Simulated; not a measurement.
# Ho2Sn6, PBE +U: a self-consistent calculation at fixed positions

Program: an electronic-structure code (development build), plane waves with its own PAW datasets. The cell is strained, with displaced atoms. It was generated, and needn't be a real material.

## Input

Lengths are in Å, energies in eV and positions fractional. Keys for the starting density, mixing and convergence are left out.

```yaml
crystal:
  lattice:
    - [9.641822, -0.081769, 0.036387]
    - [-0.040884, 4.618031, 0.002888]
    - [0.018194, 0.002888, 4.669652]
  atoms:
    - { symbol: Ho, position: [0.002541, 0.04455, 0.046392], spin: 4.0 }
    - { symbol: Ho, position: [0.524195, 0.993685, 0.034166], spin: 4.0 }
    - { symbol: Sn, position: [0.002148, 0.484146, 0.502138] }
    - { symbol: Sn, position: [0.483674, 0.659131, 0.469242] }
    - { symbol: Sn, position: [0.285778, 0.968331, 0.477431] }
    - { symbol: Sn, position: [0.732736, 0.967284, 0.507431] }
    - { symbol: Sn, position: [0.2703, 0.524825, 0.981783] }
    - { symbol: Sn, position: [0.726414, 0.537193, 0.955178] }
kpoints:
  mp_grid: { grid: [2, 4, 4], shift: [0.0, 0.0, 0.0] }
magnetization:
  spin_polarized: true
scf:
  occupations: { method: fermi_dirac }
hamiltonian:
  pseudopotentials: { kind: paw }
  xc: pbe
  hubbard:
    projectors: all-electron-ortho-atomic
    sites: [{ species: Ho, l: f, u_eff: 3.25 }]
basis:
  ecutwfc: 420
```

## Result

- Free energy: -58782.6305 eV per cell, -7347.8288 eV per atom (its zero depends on the PAW datasets)
- Energy extrapolated to zero smearing: -58782.5365 eV per cell
- Valence electrons: 126
- k-points at the start of the run: 20
- Spin: collinear
- Total spin moment of the cell: about 6.6 μB

Electrons near each atom are the smooth valence density's integral over a sphere (radii in Å: Ho 1.40, Sn 1.40). The spheres may overlap, only waves up to 11 Å⁻¹ are summed, and the values aren't ionic charges. The spin moments are the program's own, from other spheres that don't overlap.

| Atom | Electrons | Spin moment, μB |
|---|---|---|
| Ho 1 | 18.89 | 3.37 |
| Ho 2 | 19.24 | 3.21 |
| Sn 3 | 12.20 | -0.01 |
| Sn 4 | 12.66 | 0.00 |
| Sn 5 | 12.43 | 0.00 |
| Sn 6 | 12.33 | -0.01 |
| Sn 7 | 12.21 | -0.01 |
| Sn 8 | 12.28 | -0.01 |

Long-wave Fourier components of the smooth valence density, as its integral over the cell times exp(-iG·r), in electrons:

| h k l | d, Å | Re | Im |
|---|---|---|---|
| 1 0 0 | 9.640 | -7.68 | 1.41 |
| 2 0 0 | 4.820 | 13.6 | -1.83 |
| 0 0 1 | 4.670 | 11.0 | -7.29 |
| 0 1 0 | 4.617 | 16.6 | 12.5 |
| 1 0 1 | 4.215 | -3.16 | 3.32 |
| 1 -1 0 | 4.193 | -5.66 | 19.4 |
| 1 0 -1 | 4.190 | 3.44 | 2.14 |
| 1 1 0 | 4.137 | -5.98 | -12.7 |
| 2 0 1 | 3.367 | 10.3 | -19.9 |
| 2 -1 0 | 3.364 | 16.3 | 0.27 |
| 2 0 -1 | 3.341 | 9.46 | 2.91 |
| 2 1 0 | 3.306 | 12.9 | -6.87 |
| 0 1 1 | 3.285 | 6.52 | -20.2 |
| 0 1 -1 | 3.281 | 6.74 | 0.70 |

This state isn't known to be the ground state. An open f shell has many self-consistent states, and a run often ends in a higher one.
